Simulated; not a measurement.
# In2P2Rb2, r2SCAN: a self-consistent calculation at fixed positions

Program: an electronic-structure code (development build), plane waves with its own PAW datasets. The cell is a known structure type with other elements put in, at an estimated volume. It was generated, and needn't be a real material.

## Input

Lengths are in Å, energies in eV and positions fractional. Keys for the starting density, mixing and convergence are left out.

```yaml
crystal:
  lattice:
    - [4.519004, 0.0, 0.0]
    - [0.0, 4.519004, 0.0]
    - [0.0, 0.0, 8.426788]
  atoms:
    - { symbol: In, position: [0.0, 0.0, 0.0] }
    - { symbol: In, position: [0.5, 0.5, 0.0] }
    - { symbol: P, position: [0.0, 0.5, 0.1764] }
    - { symbol: P, position: [0.5, 0.0, 0.8236] }
    - { symbol: Rb, position: [0.0, 0.5, 0.6414] }
    - { symbol: Rb, position: [0.5, 0.0, 0.3586] }
kpoints:
  mp_grid: { grid: [4, 4, 2], shift: [0.0, 0.0, 0.5] }
magnetization:
  spin_polarized: false
scf:
  occupations: { method: fermi_dirac }
  lower_state_search: "off"
hamiltonian:
  pseudopotentials: { kind: paw }
  xc: r2scan
basis:
  ecutwfc: 500
```

## Result

- Free energy: -19299.3203 eV per cell, -3216.5534 eV per atom (its zero depends on the PAW datasets)
- Energy extrapolated to zero smearing: -19299.2890 eV per cell
- Valence electrons: 54
- k-points at the start of the run: 6
- Spin: not polarised

Electrons near each atom are the smooth valence density's integral over a sphere (radii in Å: In 1.40, P 1.39, Rb 1.40). The spheres may overlap, only waves up to 11 Å⁻¹ are summed, and the values aren't ionic charges.

| Atom | Electrons |
|---|---|
| In 1 | 11.54 |
| In 2 | 11.54 |
| P 3 | 4.42 |
| P 4 | 4.42 |
| Rb 5 | 7.48 |
| Rb 6 | 7.48 |

Long-wave Fourier components of the smooth valence density, as its integral over the cell times exp(-iG·r), in electrons:

| h k l | d, Å | Re | Im |
|---|---|---|---|
| 0 0 1 | 8.427 | 18.0 | 0.00 |
| 0 0 2 | 4.213 | 12.8 | 0.00 |
| 0 1 1 | 3.982 | 0.00 | -3.35 |
| 0 1 -1 | 3.982 | 0.00 | 3.35 |
| 1 0 1 | 3.982 | 0.00 | 3.35 |
| 1 0 -1 | 3.982 | 0.00 | -3.35 |
| 1 1 0 | 3.195 | 2.88 | 0.00 |
| 1 -1 0 | 3.195 | 2.88 | 0.00 |
| 0 1 2 | 3.082 | 0.00 | 11.4 |
| 0 1 -2 | 3.082 | 0.00 | -11.4 |
| 1 0 2 | 3.082 | 0.00 | -11.4 |
| 1 0 -2 | 3.082 | 0.00 | 11.4 |
| 1 1 1 | 2.988 | 18.8 | 0.00 |
| 1 1 -1 | 2.988 | 18.8 | 0.00 |

This state isn't known to be the ground state.
